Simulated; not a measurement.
# Th2Se6Mn2, PBE: a self-consistent calculation at fixed positions

Program: an electronic-structure code (development build), plane waves with its own PAW datasets. The cell is strained, with displaced atoms. It was generated, and needn't be a real material.

## Input

Lengths are in Å, energies in eV and positions fractional. Keys for the starting density, mixing and convergence are left out.

```yaml
crystal:
  lattice:
    - [4.034724, 0.023197, -0.129542]
    - [1.98054, -6.639287, 0.106798]
    - [0.298536, 0.249094, -9.458476]
  atoms:
    - { symbol: Th, position: [0.740654, 0.502068, 0.745664] }
    - { symbol: Th, position: [0.244501, 0.493681, 0.245562] }
    - { symbol: Se, position: [0.081571, 0.83288, 0.749341] }
    - { symbol: Se, position: [0.900382, 0.174075, 0.253685] }
    - { symbol: Mn, position: [0.002723, 0.992917, 0.000316] }
    - { symbol: Mn, position: [0.002068, 0.000652, 0.497141] }
    - { symbol: Se, position: [0.361225, 0.295449, 0.943234] }
    - { symbol: Se, position: [0.648216, 0.709385, 0.446615] }
    - { symbol: Se, position: [0.651481, 0.709028, 0.057756] }
    - { symbol: Se, position: [0.357995, 0.294683, 0.55566] }
kpoints:
  mp_grid: { grid: [5, 3, 2], shift: [0.5, 0.5, 0.5] }
magnetization:
  spin_polarized: false
scf:
  occupations: { method: fermi_dirac }
  lower_state_search: "off"
hamiltonian:
  pseudopotentials: { kind: paw }
  xc: pbe
basis:
  ecutwfc: 420
```

## Result

- Free energy: -67086.5908 eV per cell, -6708.6591 eV per atom (its zero depends on the PAW datasets)
- Energy extrapolated to zero smearing: -67086.3256 eV per cell
- Valence electrons: 150
- k-points at the start of the run: 15
- Spin: not polarised

Electrons near each atom are the smooth valence density's integral over a sphere (radii in Å: Th 1.40, Se 1.40, Mn 1.40). The spheres may overlap, only waves up to 11 Å⁻¹ are summed, and the values aren't ionic charges.

| Atom | Electrons |
|---|---|
| Th 1 | 8.46 |
| Th 2 | 8.46 |
| Se 3 | 15.05 |
| Se 4 | 15.08 |
| Mn 5 | 13.97 |
| Mn 6 | 13.94 |
| Se 7 | 14.99 |
| Se 8 | 14.99 |
| Se 9 | 14.98 |
| Se 10 | 15.02 |

Long-wave Fourier components of the smooth valence density, as its integral over the cell times exp(-iG·r), in electrons:

| h k l | d, Å | Re | Im |
|---|---|---|---|
| 0 0 1 | 9.435 | -0.58 | -0.16 |
| 0 1 0 | 6.644 | 7.58 | 0.22 |
| 0 1 -1 | 5.569 | 6.31 | 0.79 |
| 0 1 1 | 5.305 | -6.72 | 0.76 |
| 0 0 2 | 4.717 | 25.1 | -0.30 |
| 0 1 -2 | 3.944 | 11.8 | -0.18 |
| 1 0 0 | 3.865 | 13.7 | 1.74 |
| 1 1 0 | 3.846 | 15.2 | 2.18 |
| 0 1 2 | 3.756 | 13.5 | 2.40 |
| 1 0 1 | 3.675 | 15.7 | -0.73 |
| 1 1 1 | 3.619 | -14.8 | 1.80 |
| 1 1 -1 | 3.506 | 14.7 | 0.74 |
| 1 0 -1 | 3.485 | -16.2 | 0.17 |
| 0 2 0 | 3.322 | -21.2 | 2.79 |

This state isn't known to be the ground state.
